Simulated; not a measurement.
# ITmH4Bi2, a composed functional: a self-consistent calculation at fixed positions

Program: an electronic-structure code (development build), plane waves with its own PAW datasets. The cell is a known structure type with other elements put in, then strained and with its atoms displaced. It was generated, and needn't be a real material.

## Input

Lengths are in Å, energies in eV and positions fractional. Keys for the starting density, mixing and convergence are left out.

```yaml
crystal:
  lattice:
    - [3.858886, -0.003547, -0.001868]
    - [-0.003547, 3.862066, 0.004726]
    - [-0.004595, 0.011628, 9.485227]
  atoms:
    - { symbol: I, position: [0.016272, 0.010272, 0.502335] }
    - { symbol: Tm, position: [0.00148, 0.014379, 0.005295] }
    - { symbol: H, position: [0.501766, 0.99049, 0.862722] }
    - { symbol: H, position: [0.9999, 0.527715, 0.862622] }
    - { symbol: H, position: [0.489305, 0.003549, 0.121888] }
    - { symbol: H, position: [0.997814, 0.509784, 0.142562] }
    - { symbol: Bi, position: [0.453771, 0.51338, 0.735764] }
    - { symbol: Bi, position: [0.473599, 0.495862, 0.255313] }
kpoints:
  mp_grid: { grid: [5, 5, 2], shift: [0.0, 0.5, 0.0] }
magnetization:
  spin_polarized: false
scf:
  occupations: { method: fermi_dirac }
  lower_state_search: "off"
hamiltonian:
  pseudopotentials: { kind: paw }
  xc: { exchange: { rpbe: 0.41, b88: 0.59 }, correlation: pbe }
basis:
  ecutwfc: 420
```

## Result

- Free energy: -45387.1679 eV per cell, -5673.3960 eV per atom (its zero depends on the PAW datasets)
- Energy extrapolated to zero smearing: -45386.9966 eV per cell
- Valence electrons: 74
- k-points at the start of the run: 26
- Spin: not polarised

Electrons near each atom are the smooth valence density's integral over a sphere (radii in Å: I 1.40, Tm 1.40, H 0.66, Bi 1.40). The spheres may overlap, only waves up to 11 Å⁻¹ are summed, and the values aren't ionic charges.

| Atom | Electrons |
|---|---|
| I 1 | 15.08 |
| Tm 2 | 20.92 |
| H 3 | 0.63 |
| H 4 | 0.64 |
| H 5 | 0.65 |
| H 6 | 0.65 |
| Bi 7 | 12.72 |
| Bi 8 | 12.75 |

Long-wave Fourier components of the smooth valence density, as its integral over the cell times exp(-iG·r), in electrons:

| h k l | d, Å | Re | Im |
|---|---|---|---|
| 0 0 1 | 9.485 | 6.71 | -0.51 |
| 0 0 2 | 4.743 | 10.2 | -2.92 |
| 0 1 0 | 3.862 | 10.3 | -1.60 |
| 1 0 0 | 3.859 | 10.7 | -5.89 |
| 0 1 1 | 3.580 | 5.64 | -1.01 |
| 1 0 -1 | 3.576 | 5.59 | 1.43 |
| 0 1 -1 | 3.574 | 7.99 | -0.46 |
| 1 0 1 | 3.573 | 7.76 | 1.11 |
| 0 0 3 | 3.162 | 6.32 | -1.02 |
| 0 1 2 | 2.998 | 41.4 | -3.05 |
| 1 0 -2 | 2.995 | 41.1 | 2.82 |
| 1 0 2 | 2.992 | 40.3 | 1.79 |
| 0 1 -2 | 2.991 | 41.5 | -2.05 |
| 1 -1 0 | 2.732 | 35.1 | 4.24 |

This state isn't known to be the ground state.
